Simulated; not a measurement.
# S4Cu2Na2, PBE +U: a self-consistent calculation at fixed positions

Program: an electronic-structure code (development build), plane waves with its own PAW datasets. The cell is a known structure type with other elements put in, at an estimated volume. It was generated, and needn't be a real material.

## Input

Lengths are in Å, energies in eV and positions fractional. Keys for the starting density, mixing and convergence are left out.

```yaml
crystal:
  lattice:
    - [1.6384, 2.837791, 0.0]
    - [-1.6384, 2.837791, 0.0]
    - [0.0, 0.0, 14.135216]
  atoms:
    - { symbol: S, position: [0.3333, 0.3334, 0.142] }
    - { symbol: S, position: [0.6666, 0.6667, 0.642] }
    - { symbol: S, position: [0.3333, 0.3334, 0.358] }
    - { symbol: S, position: [0.6667, 0.6667, 0.858] }
    - { symbol: Cu, position: [0.0, 0.0, 0.25] }
    - { symbol: Cu, position: [0.0, 0.0, 0.75] }
    - { symbol: Na, position: [0.0, 0.0, 0.0] }
    - { symbol: Na, position: [0.0, 0.0, 0.5] }
kpoints:
  mp_grid: { grid: [6, 6, 2], shift: [0.0, 0.0, 0.0] }
magnetization:
  spin_polarized: true
  magnetic_field: -8.01
scf:
  occupations: { method: fermi_dirac }
hamiltonian:
  pseudopotentials: { kind: paw }
  xc: pbe
  hubbard:
    projectors: all-electron-ortho-atomic
    sites: [{ species: Cu, l: d, u_eff: 5.46 }]
basis:
  ecutwfc: 420
```

## Result

- Free energy: -19831.1863 eV per cell, -2478.8983 eV per atom (its zero depends on the PAW datasets)
- Energy extrapolated to zero smearing: -19831.0987 eV per cell
- Valence electrons: 80
- k-points at the start of the run: 26
- Spin: collinear, with every site's spin moment under 0.01 μB

Electrons near each atom are the smooth valence density's integral over a sphere (radii in Å: S 1.32, Cu 1.40, Na 1.40). The spheres may overlap, only waves up to 11 Å⁻¹ are summed, and the values aren't ionic charges.

| Atom | Electrons |
|---|---|
| S 1 | 5.24 |
| S 2 | 5.24 |
| S 3 | 5.24 |
| S 4 | 5.24 |
| Cu 5 | 18.66 |
| Cu 6 | 18.66 |
| Na 7 | 8.45 |
| Na 8 | 8.45 |

Long-wave Fourier components of the smooth valence density, as its integral over the cell times exp(-iG·r), in electrons:

| h k l | d, Å | Re | Im |
|---|---|---|---|
| 0 0 2 | 7.068 | -23.7 | 0.00 |
| 0 0 4 | 3.534 | 33.1 | 0.00 |
| 0 1 0 | 2.838 | 36.7 | 0.00 |
| 1 0 0 | 2.838 | 36.7 | 0.00 |
| 1 1 0 | 2.838 | 36.7 | 0.00 |
| 0 1 1 | 2.782 | -6.07 | 0.00 |
| 0 1 -1 | 2.782 | 6.07 | 0.00 |
| 1 0 1 | 2.782 | -6.07 | 0.00 |
| 1 0 -1 | 2.782 | 6.07 | 0.00 |
| 1 1 1 | 2.782 | 6.07 | 0.00 |
| 1 1 -1 | 2.782 | -6.07 | 0.00 |
| 0 1 2 | 2.633 | -13.9 | 0.00 |
| 0 1 -2 | 2.633 | -13.9 | 0.00 |
| 1 0 2 | 2.633 | -13.9 | 0.00 |

This state isn't known to be the ground state.
